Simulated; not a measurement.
# V2Se2O2, PBE: a self-consistent calculation at fixed positions

Program: an electronic-structure code (development build), plane waves with its own PAW datasets. The cell is a known structure type with other elements put in, then strained and with its atoms displaced. It was generated, and needn't be a real material.

## Input

Lengths are in Å, energies in eV and positions fractional. Keys for the starting density, mixing and convergence are left out.

```yaml
crystal:
  lattice:
    - [3.470083, 0.006327, -0.002048]
    - [0.006327, 3.542136, 0.025338]
    - [-0.003667, 0.045365, 6.308325]
  atoms:
    - { symbol: V, position: [0.267561, 0.245885, 0.210084] }
    - { symbol: V, position: [0.732769, 0.815065, 0.818037] }
    - { symbol: Se, position: [0.253884, 0.240368, 0.675091] }
    - { symbol: Se, position: [0.756907, 0.747166, 0.366847] }
    - { symbol: O, position: [0.730577, 0.260058, 0.97441] }
    - { symbol: O, position: [0.260425, 0.81298, 0.00204] }
kpoints:
  mp_grid: { grid: [5, 5, 3], shift: [0.5, 0.0, 0.5] }
magnetization:
  spin_polarized: false
scf:
  occupations: { method: fermi_dirac }
  lower_state_search: "off"
hamiltonian:
  pseudopotentials: { kind: paw }
  xc: pbe
basis:
  ecutwfc: 420
```

## Result

- Free energy: -17898.2548 eV per cell, -2983.0425 eV per atom (its zero depends on the PAW datasets)
- Energy extrapolated to zero smearing: -17898.1313 eV per cell
- Valence electrons: 70
- k-points at the start of the run: 38
- Spin: not polarised

Electrons near each atom are the smooth valence density's integral over a sphere (radii in Å: V 1.40, Se 1.40, O 0.95). The spheres may overlap, only waves up to 11 Å⁻¹ are summed, and the values aren't ionic charges.

| Atom | Electrons |
|---|---|
| V 1 | 12.09 |
| V 2 | 12.70 |
| Se 3 | 15.17 |
| Se 4 | 15.10 |
| O 5 | 5.68 |
| O 6 | 5.66 |

Long-wave Fourier components of the smooth valence density, as its integral over the cell times exp(-iG·r), in electrons:

| h k l | d, Å | Re | Im |
|---|---|---|---|
| 0 0 1 | 6.308 | 2.50 | 2.30 |
| 0 1 0 | 3.542 | 6.03 | -1.10 |
| 1 0 0 | 3.470 | -2.68 | -0.04 |
| 0 0 2 | 3.154 | -11.9 | 5.74 |
| 0 1 1 | 3.107 | 6.35 | 2.02 |
| 0 1 -1 | 3.070 | -0.91 | -5.10 |
| 1 0 -1 | 3.042 | -3.16 | -0.45 |
| 1 0 1 | 3.039 | -0.07 | -1.67 |
| 1 1 0 | 2.483 | -25.5 | 1.15 |
| 1 -1 0 | 2.474 | 24.5 | -0.75 |
| 0 1 2 | 2.372 | -24.3 | 7.44 |
| 0 1 -2 | 2.339 | 21.8 | 4.92 |
| 1 0 -2 | 2.335 | 26.3 | 5.40 |
| 1 0 2 | 2.333 | -25.1 | 5.88 |

This state isn't known to be the ground state.
